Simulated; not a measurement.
# BaSi6F6TiSe, a composed functional: a self-consistent calculation at fixed positions

Program: an electronic-structure code (development build), plane waves with its own PAW datasets. The cell is a stack of two films. It was generated, and needn't be a real material.

## Input

Lengths are in Å, energies in eV and positions fractional. Keys for the starting density, mixing and convergence are left out.

```yaml
crystal:
  lattice:
    - [6.525731, -0.214574, -0.098567]
    - [-0.229511, 5.228056, -0.007579]
    - [-0.124644, -0.013429, 8.220624]
  atoms:
    - { symbol: Ba, position: [0.286521, 0.619096, 0.093321] }
    - { symbol: Si, position: [0.147283, 0.096039, 0.428213] }
    - { symbol: Si, position: [0.624398, 0.08866, 0.203847] }
    - { symbol: Si, position: [0.927059, 0.076253, 0.201023] }
    - { symbol: Si, position: [0.452662, 0.06238, 0.400715] }
    - { symbol: Si, position: [0.790504, 0.793409, 0.084087] }
    - { symbol: Si, position: [0.777192, 0.377592, 0.056975] }
    - { symbol: F, position: [0.442305, 0.825716, 0.848322] }
    - { symbol: F, position: [0.959877, 0.617336, 0.896824] }
    - { symbol: Ti, position: [0.390975, 0.953245, 0.660065] }
    - { symbol: F, position: [0.689121, 0.81781, 0.605505] }
    - { symbol: F, position: [0.127683, 0.148014, 0.710819] }
    - { symbol: F, position: [0.587322, 0.271853, 0.709862] }
    - { symbol: F, position: [0.232949, 0.64104, 0.602248] }
    - { symbol: Se, position: [0.908723, 0.456489, 0.666862] }
kpoints:
  mp_grid: { grid: [3, 4, 3], shift: [0.5, 0.5, 0.5] }
magnetization:
  spin_polarized: false
scf:
  occupations: { method: fermi_dirac }
  lower_state_search: "off"
hamiltonian:
  pseudopotentials: { kind: paw }
  xc: { exchange: { pbe: 0.1, rpbe: 0.9 }, correlation: vwn5 }
basis:
  ecutwfc: 420
```

## Result

- Free energy: -22890.6261 eV per cell, -1526.0417 eV per atom (its zero depends on the PAW datasets)
- Energy extrapolated to zero smearing: -22890.4905 eV per cell
- Valence electrons: 104
- k-points at the start of the run: 18
- Spin: not polarised

Electrons near each atom are the smooth valence density's integral over a sphere (radii in Å: Ba 1.40, Si 1.40, F 0.96, Ti 1.40, Se 1.40). The spheres may overlap, only waves up to 11 Å⁻¹ are summed, and the values aren't ionic charges.

| Atom | Electrons |
|---|---|
| Ba 1 | 7.39 |
| Si 2 | 3.54 |
| Si 3 | 4.50 |
| Si 4 | 4.41 |
| Si 5 | 4.10 |
| Si 6 | 4.09 |
| Si 7 | 3.79 |
| F 8 | 6.83 |
| F 9 | 6.75 |
| Ti 10 | 11.96 |
| F 11 | 6.65 |
| F 12 | 6.70 |
| F 13 | 6.68 |
| F 14 | 6.72 |
| Se 15 | 14.55 |

Long-wave Fourier components of the smooth valence density, as its integral over the cell times exp(-iG·r), in electrons:

| h k l | d, Å | Re | Im |
|---|---|---|---|
| 0 0 1 | 8.218 | -9.13 | 35.9 |
| 1 0 0 | 6.508 | 0.40 | -2.21 |
| 0 1 0 | 5.218 | -0.69 | 8.59 |
| 1 0 -1 | 5.179 | 0.81 | 1.94 |
| 1 0 1 | 5.028 | 3.17 | 3.87 |
| 0 1 -1 | 4.414 | -4.32 | 11.1 |
| 0 1 1 | 4.395 | -8.89 | 0.90 |
| 1 -1 0 | 4.232 | -28.4 | -1.37 |
| 0 0 2 | 4.109 | -15.0 | -31.9 |
| 1 1 0 | 3.926 | -14.6 | -13.9 |
| 1 -1 -1 | 3.787 | -5.94 | 19.2 |
| 1 -1 1 | 3.739 | 10.4 | -15.7 |
| 1 1 -1 | 3.573 | -10.1 | 21.4 |
| 1 0 -2 | 3.523 | -0.57 | -0.32 |

This state isn't known to be the ground state.
